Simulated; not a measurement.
# CsTlAg2Br4, r2SCAN: a self-consistent calculation at fixed positions

Program: an electronic-structure code (development build), plane waves with its own PAW datasets. The cell is a crystal's, with a point defect. It was generated, and needn't be a real material.

## Input

Lengths are in Å, energies in eV and positions fractional. Keys for the starting density, mixing and convergence are left out.

```yaml
crystal:
  lattice:
    - [-0.036297, 4.440183, -0.021406]
    - [9.713753, -2.299004, -0.015498]
    - [0.015664, 0.027823, -5.822811]
  atoms:
    - { symbol: Cs, position: [0.603499, 0.195521, 0.756093] }
    - { symbol: Tl, position: [0.497545, 0.856998, 0.264672] }
    - { symbol: Ag, position: [0.241621, 0.399862, 0.26689] }
    - { symbol: Ag, position: [0.878633, 0.603752, 0.725627] }
    - { symbol: Br, position: [0.922106, 0.831853, 0.722041] }
    - { symbol: Br, position: [0.105116, 0.156277, 0.266137] }
    - { symbol: Br, position: [0.258306, 0.457377, 0.803112] }
    - { symbol: Br, position: [0.733084, 0.534555, 0.291945] }
kpoints:
  mp_grid: { grid: [4, 2, 3], shift: [0.5, 0.5, 0.5] }
magnetization:
  spin_polarized: false
scf:
  occupations: { method: fermi_dirac }
  lower_state_search: "off"
hamiltonian:
  pseudopotentials: { kind: paw }
  xc: r2scan
total_charge: 1
basis:
  ecutwfc: 500
```

## Result

- Free energy: -43535.0378 eV per cell, -5441.8797 eV per atom (its zero depends on the PAW datasets)
- Energy extrapolated to zero smearing: -43534.9581 eV per cell
- Valence electrons: 87
- k-points at the start of the run: 12
- Spin: not polarised

Electrons near each atom are the smooth valence density's integral over a sphere (radii in Å: Cs 1.40, Tl 1.40, Ag 1.40, Br 1.40). The spheres may overlap, only waves up to 11 Å⁻¹ are summed, and the values aren't ionic charges.

| Atom | Electrons |
|---|---|
| Cs 1 | 6.67 |
| Tl 2 | 11.05 |
| Ag 3 | 18.19 |
| Ag 4 | 18.17 |
| Br 5 | 6.21 |
| Br 6 | 6.16 |
| Br 7 | 6.12 |
| Br 8 | 6.21 |

Long-wave Fourier components of the smooth valence density, as its integral over the cell times exp(-iG·r), in electrons:

| h k l | d, Å | Re | Im |
|---|---|---|---|
| 0 1 0 | 9.694 | -24.6 | 2.20 |
| 0 0 1 | 5.822 | -6.23 | -4.36 |
| 0 1 1 | 5.004 | -10.5 | -6.63 |
| 0 1 -1 | 4.979 | 14.1 | 1.68 |
| 0 2 0 | 4.847 | 6.74 | 5.85 |
| 1 -1 0 | 4.343 | 7.09 | 1.05 |
| 1 0 0 | 4.312 | 5.62 | -2.51 |
| 0 2 1 | 3.735 | 27.2 | -2.18 |
| 0 2 -1 | 3.715 | -27.8 | 3.50 |
| 1 -2 0 | 3.688 | -20.7 | 11.5 |
| 1 1 0 | 3.632 | -28.2 | 6.79 |
| 1 -1 1 | 3.495 | 28.8 | -5.87 |
| 1 0 1 | 3.483 | -24.5 | 12.4 |
| 1 -1 -1 | 3.468 | -30.7 | 10.8 |

This state isn't known to be the ground state.
